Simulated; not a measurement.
# P2S2U2, PBE: a self-consistent calculation at fixed positions

Program: an electronic-structure code (development build), plane waves with its own PAW datasets. The cell matches entry 9008344 of the Crystallography Open Database, at 1.041 times its volume per atom.

## Input

Lengths are in Å, energies in eV and positions fractional. Keys for the starting density, mixing and convergence are left out.

```yaml
crystal:
  lattice:
    - [3.864242, 0.0, 0.0]
    - [0.0, 3.864242, 0.0]
    - [0.0, 0.0, 8.088255]
  atoms:
    - { symbol: P, position: [0.0, 0.0, 0.0] }
    - { symbol: P, position: [0.5, 0.5, 0.0] }
    - { symbol: S, position: [0.5, 0.0, 0.65] }
    - { symbol: S, position: [0.0, 0.5, 0.35] }
    - { symbol: U, position: [0.5, 0.0, 0.265] }
    - { symbol: U, position: [0.0, 0.5, 0.735] }
kpoints:
  mp_grid: { grid: [5, 5, 3], shift: [0.5, 0.5, 0.0] }
magnetization:
  spin_polarized: false
scf:
  occupations: { method: fermi_dirac, width: 0.1415 }
  lower_state_search: "off"
hamiltonian:
  pseudopotentials: { kind: paw }
  xc: pbe
basis:
  ecutwfc: 420
```

## Result

- Free energy: -31503.3917 eV per cell, -5250.5653 eV per atom (its zero depends on the PAW datasets)
- Energy extrapolated to zero smearing: -31502.9108 eV per cell
- Valence electrons: 50
- k-points at the start of the run: 12
- Spin: not polarised

Electrons near each atom are the smooth valence density's integral over a sphere (radii in Å: P 1.39, S 1.32, U 1.40). The spheres may overlap, only waves up to 11 Å⁻¹ are summed, and the values aren't ionic charges.

| Atom | Electrons |
|---|---|
| P 1 | 4.54 |
| P 2 | 4.54 |
| S 3 | 5.43 |
| S 4 | 5.43 |
| U 5 | 10.89 |
| U 6 | 10.89 |

Long-wave Fourier components of the smooth valence density, as the integral over the cell of the density times exp(-iG·r), in electrons:

| h k l | d, Å | Re | Im |
|---|---|---|---|
| 0 0 1 | 8.088 | 0.18 | 0.00 |
| 0 0 2 | 4.044 | -12.6 | 0.00 |
| 0 1 1 | 3.487 | 0.00 | -8.22 |
| 0 1 -1 | 3.487 | 0.00 | 8.22 |
| 1 0 1 | 3.487 | 0.00 | 8.22 |
| 1 0 -1 | 3.487 | 0.00 | -8.22 |
| 0 1 2 | 2.794 | 0.00 | -2.73 |
| 0 1 -2 | 2.794 | 0.00 | 2.73 |
| 1 0 2 | 2.794 | 0.00 | 2.73 |
| 1 0 -2 | 2.794 | 0.00 | -2.73 |
| 1 1 0 | 2.732 | -10.7 | 0.00 |
| 1 -1 0 | 2.732 | -10.7 | 0.00 |
| 0 0 3 | 2.696 | 9.03 | 0.00 |
| 1 1 1 | 2.589 | 5.43 | 0.00 |

This state isn't known to be the ground state.
